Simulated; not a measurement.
# Au2Cr2O6, PBE with on-site exact exchange: a self-consistent calculation at fixed positions

Program: an electronic-structure code (development build), plane waves with its own PAW datasets. The cell is a known structure type with other elements put in, at an estimated volume. It was generated, and needn't be a real material.

## Input

Lengths are in Å, energies in eV and positions fractional. Keys for the starting density, mixing and convergence are left out.

```yaml
crystal:
  lattice:
    - [-3.59055105, 2.55765686, 2.56640671]
    - [0.0, -2.55765686, 2.56640671]
    - [-3.59055105, -2.55765686, -2.56640671]
  atoms:
    - { symbol: Au, position: [0.0, 0.0, 0.0] }
    - { symbol: Au, position: [0.5, 0.0, 0.5] }
    - { symbol: Cr, position: [0.00715, 0.5143, 0.49285] }
    - { symbol: Cr, position: [0.50715, 0.5143, 0.99285] }
    - { symbol: O, position: [0.2445, 0.489, 0.7555] }
    - { symbol: O, position: [0.7445, 0.489, 0.2555] }
    - { symbol: O, position: [0.002215, 0.99223, 0.497785] }
    - { symbol: O, position: [0.502215, 0.99223, 0.997785] }
    - { symbol: O, position: [0.246115, 0.50443, 0.253885] }
    - { symbol: O, position: [0.746115, 0.50443, 0.753885] }
kpoints:
  mp_grid: { grid: [4, 5, 4], shift: [0.5, 0.5, 0.5] }
magnetization:
  spin_polarized: true
scf:
  occupations: { method: gaussian, width: 0.016 }
hamiltonian:
  pseudopotentials: { kind: paw }
  xc: pbe
  hubbard:
    projectors: all-electron-ortho-atomic
    sites: [{ species: Cr, l: d, exx: { coeff: 0.14 } }]
basis:
  ecutwfc: 420
```

## Result

- Free energy: -36442.3405 eV per cell, -3644.2341 eV per atom (its zero depends on the PAW datasets)
- Energy extrapolated to zero smearing: -36442.3402 eV per cell
- Valence electrons: 102
- k-points at the start of the run: 26
- Spin: collinear
- Total spin moment of the cell: about 2.0 μB

Electrons near each atom are the smooth valence density's integral over a sphere (radii in Å: Au 1.40, Cr 1.40, O 0.95). The spheres may overlap, only waves up to 11 Å⁻¹ are summed, and the values aren't ionic charges. The spin moments are the program's own, from other spheres that don't overlap.

| Atom | Electrons | Spin moment, μB |
|---|---|---|
| Au 1 | 17.64 | -0.22 |
| Au 2 | 17.64 | -0.22 |
| Cr 3 | 16.05 | 1.23 |
| Cr 4 | 16.05 | 1.23 |
| O 5 | 5.78 | -0.12 |
| O 6 | 5.78 | -0.12 |
| O 7 | 5.78 | -0.11 |
| O 8 | 5.78 | -0.11 |
| O 9 | 5.78 | -0.12 |
| O 10 | 5.78 | -0.12 |

Long-wave Fourier components of the smooth valence density, as its integral over the cell times exp(-iG·r), in electrons:

| h k l | d, Å | Re | Im |
|---|---|---|---|
| 0 1 0 | 3.623 | -3.18 | 1.94 |
| 1 0 -1 | 3.623 | -3.21 | 1.94 |
| 1 0 1 | 3.591 | -3.29 | 0.00 |
| 1 1 -1 | 2.566 | 28.3 | -2.26 |
| 1 -1 -1 | 2.558 | 28.6 | 0.00 |
| 0 0 2 | 2.550 | 28.4 | 2.65 |
| 1 1 1 | 2.550 | 28.4 | -2.65 |
| 1 -1 1 | 2.550 | 28.4 | 2.65 |
| 2 0 0 | 2.550 | 28.4 | -2.65 |
| 0 1 -2 | 2.088 | 21.1 | 3.66 |
| 2 1 0 | 2.088 | 21.1 | 3.66 |
| 0 1 2 | 2.083 | 20.8 | 0.00 |
| 2 -1 0 | 2.083 | 20.8 | 0.00 |
| 0 2 0 | 1.812 | 39.0 | -1.12 |

This state isn't known to be the ground state.
